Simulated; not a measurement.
# Fe2Cl2O2, PBE +U: a self-consistent calculation at fixed positions

Program: an electronic-structure code (development build), plane waves with its own PAW datasets. The cell matches entry 1010645 of the Crystallography Open Database, at 1.037 times its volume per atom.

## Input

Lengths are in Å, energies in eV and positions fractional. Keys for the starting density, mixing and convergence are left out.

```yaml
crystal:
  lattice:
    - [3.79521233, 0.0, 0.0]
    - [0.0, 7.74223315, 0.0]
    - [0.0, 0.0, 3.33978685]
  atoms:
    - { symbol: Fe, position: [0.0, 0.097, 0.5], spin: 4.0 }
    - { symbol: Fe, position: [0.5, 0.903, 0.0], spin: -4.0 }
    - { symbol: Cl, position: [0.0, 0.305, 0.0], spin: 0.0 }
    - { symbol: Cl, position: [0.5, 0.695, 0.5], spin: 0.0 }
    - { symbol: O, position: [0.0, 0.917, 0.0], spin: 0.0 }
    - { symbol: O, position: [0.5, 0.083, 0.5], spin: 0.0 }
kpoints:
  mp_grid: { grid: [5, 3, 5], shift: [0.5, 0.0, 0.0] }
magnetization:
  spin_polarized: true
scf:
  occupations: { method: fermi_dirac }
hamiltonian:
  pseudopotentials: { kind: paw }
  xc: pbe
  hubbard:
    projectors: all-electron-ortho-atomic
    sites: [{ species: Fe, l: d, u_eff: 2.36 }]
basis:
  ecutwfc: 420
```

## Result

- Free energy: -12252.8781 eV per cell, -2042.1464 eV per atom (its zero depends on the PAW datasets)
- Energy extrapolated to zero smearing: -12252.8555 eV per cell
- Valence electrons: 58
- k-points at the start of the run: 18
- Spin: collinear
- Total spin moment of the cell: about 0.0 μB

Electrons near each atom are the smooth valence density's integral over a sphere (radii in Å: Fe 1.40, Cl 1.28, O 0.95). The spheres may overlap, only waves up to 11 Å⁻¹ are summed, and the values aren't ionic charges. The spin moments are the program's own, from other spheres that don't overlap.

| Atom | Electrons | Spin moment, μB |
|---|---|---|
| Fe 1 | 15.85 | 3.66 |
| Fe 2 | 15.85 | -3.66 |
| Cl 3 | 6.27 | 0.22 |
| Cl 4 | 6.27 | -0.22 |
| O 5 | 5.73 | -0.07 |
| O 6 | 5.73 | 0.07 |

Long-wave Fourier components of the smooth valence density, as its integral over the cell times exp(-iG·r), in electrons:

| h k l | d, Å | Re | Im |
|---|---|---|---|
| 0 1 0 | 7.742 | 30.1 | 0.00 |
| 0 2 0 | 3.871 | 6.52 | 0.00 |
| 1 1 0 | 3.408 | 0.00 | -16.5 |
| 1 -1 0 | 3.408 | 0.00 | 16.5 |
| 0 1 1 | 3.067 | 0.00 | 10.6 |
| 0 1 -1 | 3.067 | 0.00 | 10.6 |
| 1 2 0 | 2.710 | 0.00 | -8.95 |
| 1 -2 0 | 2.710 | 0.00 | 8.95 |
| 0 3 0 | 2.581 | -0.54 | 0.00 |
| 0 2 1 | 2.529 | 0.00 | 29.0 |
| 0 2 -1 | 2.529 | 0.00 | 29.0 |
| 1 0 1 | 2.507 | -7.03 | 0.00 |
| 1 0 -1 | 2.507 | -7.03 | 0.00 |
| 1 1 1 | 2.385 | -10.9 | 0.00 |

This state isn't known to be the ground state.
